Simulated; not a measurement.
# Si6Ce3Ag6, PBE: a self-consistent calculation at fixed positions

Program: an electronic-structure code (development build), plane waves with its own PAW datasets. The cell is a slab in vacuum. It was generated, and needn't be a real material.

## Input

Lengths are in Å, energies in eV and positions fractional. Keys for the starting density, mixing and convergence are left out.

```yaml
crystal:
  lattice:
    - [4.038058, 0.0, 0.0]
    - [-2.316312, 5.904803, 0.0]
    - [0.0, 0.0, 19.803757]
  atoms:
    - { symbol: Si, position: [0.81732, 0.480734, 0.177112] }
    - { symbol: Si, position: [0.921938, 0.734668, 0.382591] }
    - { symbol: Si, position: [0.058656, 0.987808, 0.581361] }
    - { symbol: Si, position: [0.452888, 0.787783, 0.023509] }
    - { symbol: Si, position: [0.546542, 0.052166, 0.223189] }
    - { symbol: Si, position: [0.728179, 0.33992, 0.434587] }
    - { symbol: Ce, position: [0.096003, 0.13737, 0.100294] }
    - { symbol: Ce, position: [0.210008, 0.352785, 0.306935] }
    - { symbol: Ce, position: [0.409806, 0.694531, 0.511803] }
    - { symbol: Ag, position: [0.802259, 0.572199, 0.061318] }
    - { symbol: Ag, position: [0.962053, 0.854588, 0.25597] }
    - { symbol: Ag, position: [0.101297, 0.092589, 0.465907] }
    - { symbol: Ag, position: [0.322295, 0.696025, 0.148849] }
    - { symbol: Ag, position: [0.553923, 0.976383, 0.362486] }
    - { symbol: Ag, position: [0.655319, 0.237846, 0.553267] }
kpoints:
  mp_grid: { grid: [5, 3, 1], shift: [0.5, 0.5, 0.0] }
magnetization:
  spin_polarized: false
scf:
  occupations: { method: fermi_dirac }
  lower_state_search: "off"
hamiltonian:
  pseudopotentials: { kind: paw }
  xc: pbe
basis:
  ecutwfc: 420
```

## Result

- Free energy: -69083.6952 eV per cell, -4605.5797 eV per atom (its zero depends on the PAW datasets)
- Energy extrapolated to zero smearing: -69083.2911 eV per cell
- Valence electrons: 174
- k-points at the start of the run: 8
- Spin: not polarised

Electrons near each atom are the smooth valence density's integral over a sphere (radii in Å: Si 1.40, Ce 1.40, Ag 1.40). The spheres may overlap, only waves up to 11 Å⁻¹ are summed, and the values aren't ionic charges.

| Atom | Electrons |
|---|---|
| Si 1 | 3.85 |
| Si 2 | 3.38 |
| Si 3 | 3.32 |
| Si 4 | 3.16 |
| Si 5 | 3.50 |
| Si 6 | 3.46 |
| Ce 7 | 9.26 |
| Ce 8 | 9.29 |
| Ce 9 | 9.30 |
| Ag 10 | 18.34 |
| Ag 11 | 18.34 |
| Ag 12 | 18.40 |
| Ag 13 | 18.54 |
| Ag 14 | 18.31 |
| Ag 15 | 18.24 |

Long-wave Fourier components of the smooth valence density, as the integral over the cell of the density times exp(-iG·r), in electrons:

| h k l | d, Å | Re | Im |
|---|---|---|---|
| 0 0 1 | 19.804 | -30.4 | -80.2 |
| 0 0 2 | 9.902 | 25.8 | -21.1 |
| 0 0 3 | 6.601 | -20.8 | -11.9 |
| 0 1 0 | 5.905 | 20.6 | 9.68 |
| 0 1 1 | 5.659 | -11.9 | 18.1 |
| 0 1 -1 | 5.659 | -57.7 | 41.8 |
| 0 1 2 | 5.072 | 3.65 | 6.04 |
| 0 1 -2 | 5.072 | -14.0 | -46.6 |
| 0 0 4 | 4.951 | 3.92 | -29.5 |
| 0 1 3 | 4.401 | 6.70 | 8.50 |
| 0 1 -3 | 4.401 | -4.28 | -4.91 |
| 0 0 5 | 3.961 | -19.5 | 4.82 |
| 1 -1 0 | 3.877 | -2.05 | -5.37 |
| 1 -1 1 | 3.804 | 7.77 | -11.4 |

This state isn't known to be the ground state. Spin polarisation was switched off, and a magnetic state may lie much lower.
